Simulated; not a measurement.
# Rh3Zr, r2SCAN: a self-consistent calculation at fixed positions

Program: an electronic-structure code (development build), plane waves with its own PAW datasets. The cell is a known structure type with other elements put in, at an estimated volume. It was generated, and needn't be a real material.

## Input

Lengths are in Å, energies in eV and positions fractional. Keys for the starting density, mixing and convergence are left out.

```yaml
crystal:
  lattice:
    - [3.809164, 0.0, 0.0]
    - [0.0, 3.809164, 0.0]
    - [0.0, 0.0, 3.809164]
  atoms:
    - { symbol: Rh, position: [0.0, 0.5, 0.5] }
    - { symbol: Rh, position: [0.5, 0.0, 0.5] }
    - { symbol: Rh, position: [0.5, 0.5, 0.0] }
    - { symbol: Zr, position: [0.0, 0.0, 0.0] }
kpoints:
  mp_grid: { grid: [5, 5, 5], shift: [0.0, 0.0, 0.0] }
magnetization:
  spin_polarized: false
scf:
  occupations: { method: fermi_dirac }
  lower_state_search: "off"
hamiltonian:
  pseudopotentials: { kind: paw }
  xc: r2scan
basis:
  ecutwfc: 500
```

## Result

- Free energy: -23443.4457 eV per cell, -5860.8614 eV per atom (its zero depends on the PAW datasets)
- Energy extrapolated to zero smearing: -23443.3932 eV per cell
- Valence electrons: 63
- k-points at the start of the run: 10
- Spin: not polarised

Electrons near each atom are the smooth valence density's integral over a sphere (radii in Å: Rh 1.40, Zr 1.40). The spheres may overlap, only waves up to 11 Å⁻¹ are summed, and the values aren't ionic charges.

| Atom | Electrons |
|---|---|
| Rh 1 | 16.69 |
| Rh 2 | 16.69 |
| Rh 3 | 16.69 |
| Zr 4 | 10.51 |

Long-wave Fourier components of the smooth valence density, as its integral over the cell times exp(-iG·r), in electrons:

| h k l | d, Å | Re | Im |
|---|---|---|---|
| 0 0 1 | 3.809 | -5.12 | 0.00 |
| 0 1 0 | 3.809 | -5.12 | 0.00 |
| 1 0 0 | 3.809 | -5.12 | 0.00 |
| 0 1 1 | 2.693 | -4.55 | 0.00 |
| 0 1 -1 | 2.693 | -4.55 | 0.00 |
| 1 0 1 | 2.693 | -4.55 | 0.00 |
| 1 0 -1 | 2.693 | -4.55 | 0.00 |
| 1 1 0 | 2.693 | -4.55 | 0.00 |
| 1 -1 0 | 2.693 | -4.55 | 0.00 |
| 1 1 1 | 2.199 | 26.6 | 0.00 |
| 1 1 -1 | 2.199 | 26.6 | 0.00 |
| 1 -1 1 | 2.199 | 26.6 | 0.00 |
| 1 -1 -1 | 2.199 | 26.6 | 0.00 |
| 0 0 2 | 1.905 | 21.2 | 0.00 |

This state isn't known to be the ground state.
